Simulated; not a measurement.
# LuPd3B, PBE: a self-consistent calculation at fixed positions

Program: an electronic-structure code (development build), plane waves with its own PAW datasets. The cell is a known structure type with other elements put in, at an estimated volume. It was generated, and needn't be a real material.

## Input

Lengths are in Å, energies in eV and positions fractional. Keys for the starting density, mixing and convergence are left out.

```yaml
crystal:
  lattice:
    - [4.019527, 0.0, 0.0]
    - [0.0, 4.019527, 0.0]
    - [0.0, 0.0, 4.019527]
  atoms:
    - { symbol: Lu, position: [0.0, 0.0, 0.0] }
    - { symbol: Pd, position: [0.0, 0.5, 0.5] }
    - { symbol: Pd, position: [0.5, 0.0, 0.5] }
    - { symbol: Pd, position: [0.5, 0.5, 0.0] }
    - { symbol: B, position: [0.5, 0.5, 0.5] }
kpoints:
  mp_grid: { grid: [5, 5, 5], shift: [0.5, 0.5, 0.5] }
magnetization:
  spin_polarized: false
scf:
  occupations: { method: fermi_dirac }
  lower_state_search: "off"
hamiltonian:
  pseudopotentials: { kind: paw }
  xc: pbe
basis:
  ecutwfc: 420
```

## Result

- Free energy: -35808.4521 eV per cell, -7161.6904 eV per atom (its zero depends on the PAW datasets)
- Energy extrapolated to zero smearing: -35808.4033 eV per cell
- Valence electrons: 82
- k-points at the start of the run: 10
- Spin: not polarised

Electrons near each atom are the smooth valence density's integral over a sphere (radii in Å: Lu 1.40, Pd 1.40, B 1.15). The spheres may overlap, only waves up to 11 Å⁻¹ are summed, and the values aren't ionic charges.

| Atom | Electrons |
|---|---|
| Lu 1 | 23.09 |
| Pd 2 | 17.90 |
| Pd 3 | 17.90 |
| Pd 4 | 17.90 |
| B 5 | 3.85 |

Long-wave Fourier components of the smooth valence density, as its integral over the cell times exp(-iG·r), in electrons:

| h k l | d, Å | Re | Im |
|---|---|---|---|
| 0 0 1 | 4.019 | 3.90 | 0.00 |
| 0 1 0 | 4.019 | 3.90 | 0.00 |
| 1 0 0 | 4.019 | 3.90 | 0.00 |
| 0 1 1 | 2.842 | 6.73 | 0.00 |
| 0 1 -1 | 2.842 | 6.73 | 0.00 |
| 1 0 1 | 2.842 | 6.73 | 0.00 |
| 1 0 -1 | 2.842 | 6.73 | 0.00 |
| 1 1 0 | 2.842 | 6.73 | 0.00 |
| 1 -1 0 | 2.842 | 6.73 | 0.00 |
| 1 1 1 | 2.321 | 40.5 | 0.00 |
| 1 1 -1 | 2.321 | 40.5 | 0.00 |
| 1 -1 1 | 2.321 | 40.5 | 0.00 |
| 1 -1 -1 | 2.321 | 40.5 | 0.00 |
| 0 0 2 | 2.010 | 35.4 | 0.00 |

This state isn't known to be the ground state.
